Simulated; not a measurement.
# NSiC, PBEsol: a self-consistent calculation at fixed positions

Program: an electronic-structure code (development build), plane waves with its own PAW datasets. The cell is strained, with displaced atoms. It was generated, and needn't be a real material.

## Input

Lengths are in Å, energies in eV and positions fractional. Keys for the starting density, mixing and convergence are left out.

```yaml
crystal:
  lattice:
    - [0.004799, 2.17582, 2.173778]
    - [2.160506, 0.006421, 2.172155]
    - [2.16975, 2.183441, -0.002822]
  atoms:
    - { symbol: "N", position: [0.247947, 0.267334, 0.237002] }
    - { symbol: Si, position: [0.983582, 0.989079, 0.036934] }
    - { symbol: C, position: [0.761598, 0.741856, 0.765281] }
kpoints:
  mp_grid: { grid: [7, 7, 7], shift: [0.0, 0.5, 0.5] }
magnetization:
  spin_polarized: false
scf:
  occupations: { method: fermi_dirac }
  lower_state_search: "off"
hamiltonian:
  pseudopotentials: { kind: paw }
  xc: pbesol
basis:
  ecutwfc: 420
```

## Result

- Free energy: -1240.8747 eV per cell, -413.6249 eV per atom (its zero depends on the PAW datasets)
- Energy extrapolated to zero smearing: -1240.8567 eV per cell
- Valence electrons: 13
- k-points at the start of the run: 172
- Spin: not polarised

Electrons near each atom are the smooth valence density's integral over a sphere (radii in Å: N 1.02, Si 1.40, C 1.06). The spheres may overlap, only waves up to 11 Å⁻¹ are summed, and the values aren't ionic charges.

| Atom | Electrons |
|---|---|
| N 1 | 5.15 |
| Si 2 | 6.27 |
| C 3 | 4.27 |

Long-wave Fourier components of the smooth valence density, as its integral over the cell times exp(-iG·r), in electrons:

| h k l | d, Å | Re | Im |
|---|---|---|---|
| 0 0 1 | 2.515 | 1.00 | -1.04 |
| 1 1 1 | 2.510 | 0.43 | 0.86 |
| 1 0 0 | 2.503 | 0.78 | -0.80 |
| 0 1 0 | 2.500 | 0.21 | -0.82 |
| 1 0 1 | 2.176 | -3.70 | 0.00 |
| 1 1 0 | 2.174 | -3.71 | 0.35 |
| 0 1 1 | 2.163 | -3.70 | 0.08 |
| 1 1 2 | 1.539 | 1.53 | 0.01 |
| 0 1 -1 | 1.539 | 1.50 | -0.20 |
| 2 1 1 | 1.538 | 1.53 | -0.12 |
| 1 0 -1 | 1.535 | 1.58 | -0.12 |
| 1 2 1 | 1.532 | 1.45 | -0.18 |
| 1 -1 0 | 1.529 | 1.48 | 0.06 |
| 1 0 2 | 1.314 | -0.42 | 0.58 |

This state isn't known to be the ground state.
